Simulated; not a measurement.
# Ba2F2Zn2Sb2, a composed functional: a self-consistent calculation at fixed positions

Program: an electronic-structure code (development build), plane waves with its own PAW datasets. The cell is a known structure type with other elements put in, at an estimated volume, with no exact symmetry. It was generated, and needn't be a real material.

## Input

Lengths are in Å, energies in eV and positions fractional. Keys for the starting density, mixing and convergence are left out.

```yaml
crystal:
  lattice:
    - [4.5375523, -0.08929541, -0.03474676]
    - [-0.08929541, 4.4602306, 0.05766233]
    - [-0.07655668, 0.1270457, 9.85448438]
  atoms:
    - { symbol: Ba, position: [0.789919, 0.765918, 0.368423] }
    - { symbol: Ba, position: [0.212875, 0.222187, 0.613566] }
    - { symbol: F, position: [0.170917, 0.664663, 0.497695] }
    - { symbol: F, position: [0.727978, 0.253385, 0.54228] }
    - { symbol: Zn, position: [0.228012, 0.677348, 0.988847] }
    - { symbol: Zn, position: [0.695286, 0.271533, 0.968199] }
    - { symbol: Sb, position: [0.317334, 0.360196, 0.162862] }
    - { symbol: Sb, position: [0.732816, 0.711852, 0.850214] }
kpoints:
  mp_grid: { grid: [4, 4, 2], shift: [0.0, 0.5, 0.5] }
magnetization:
  spin_polarized: false
scf:
  occupations: { method: methfessel_paxton, width: 0.1207 }
  lower_state_search: "off"
hamiltonian:
  pseudopotentials: { kind: paw }
  xc:
    exchange: { pbe: { weight: 1.0, kappa: 0.492, mu: 0.2197 } }
    correlation: pbe
total_charge: 2
basis:
  ecutwfc: 420
```

## Result

- Free energy: -33086.1622 eV per cell, -4135.7703 eV per atom (its zero depends on the PAW datasets)
- Energy extrapolated to zero smearing: -33086.1583 eV per cell
- Valence electrons: 86
- k-points at the start of the run: 16
- Spin: not polarised

Electrons near each atom are the smooth valence density's integral over a sphere (radii in Å: Ba 1.40, F 0.96, Zn 1.40, Sb 1.40). The spheres may overlap, only waves up to 11 Å⁻¹ are summed, and the values aren't ionic charges.

| Atom | Electrons |
|---|---|
| Ba 1 | 7.36 |
| Ba 2 | 7.42 |
| F 3 | 6.75 |
| F 4 | 6.71 |
| Zn 5 | 11.40 |
| Zn 6 | 11.32 |
| Sb 7 | 13.11 |
| Sb 8 | 13.18 |

Long-wave Fourier components of the smooth valence density, as its integral over the cell times exp(-iG·r), in electrons:

| h k l | d, Å | Re | Im |
|---|---|---|---|
| 0 0 1 | 9.851 | 12.2 | 3.46 |
| 0 0 2 | 4.926 | 22.9 | 3.01 |
| 1 0 0 | 4.535 | -3.03 | 1.15 |
| 0 1 0 | 4.457 | -17.6 | 0.48 |
| 1 0 -1 | 4.142 | 4.08 | -1.41 |
| 0 1 1 | 4.100 | -13.9 | 5.85 |
| 1 0 1 | 4.096 | -21.8 | 2.46 |
| 0 1 -1 | 4.022 | -3.01 | -1.29 |
| 1 0 -2 | 3.361 | 26.8 | -3.05 |
| 0 1 2 | 3.347 | -29.0 | 1.31 |
| 1 0 2 | 3.312 | -20.9 | 1.12 |
| 0 0 3 | 3.284 | -7.10 | 14.0 |
| 0 1 -2 | 3.264 | 19.3 | -2.46 |
| 1 -1 0 | 3.243 | -1.27 | -1.11 |

This state isn't known to be the ground state.
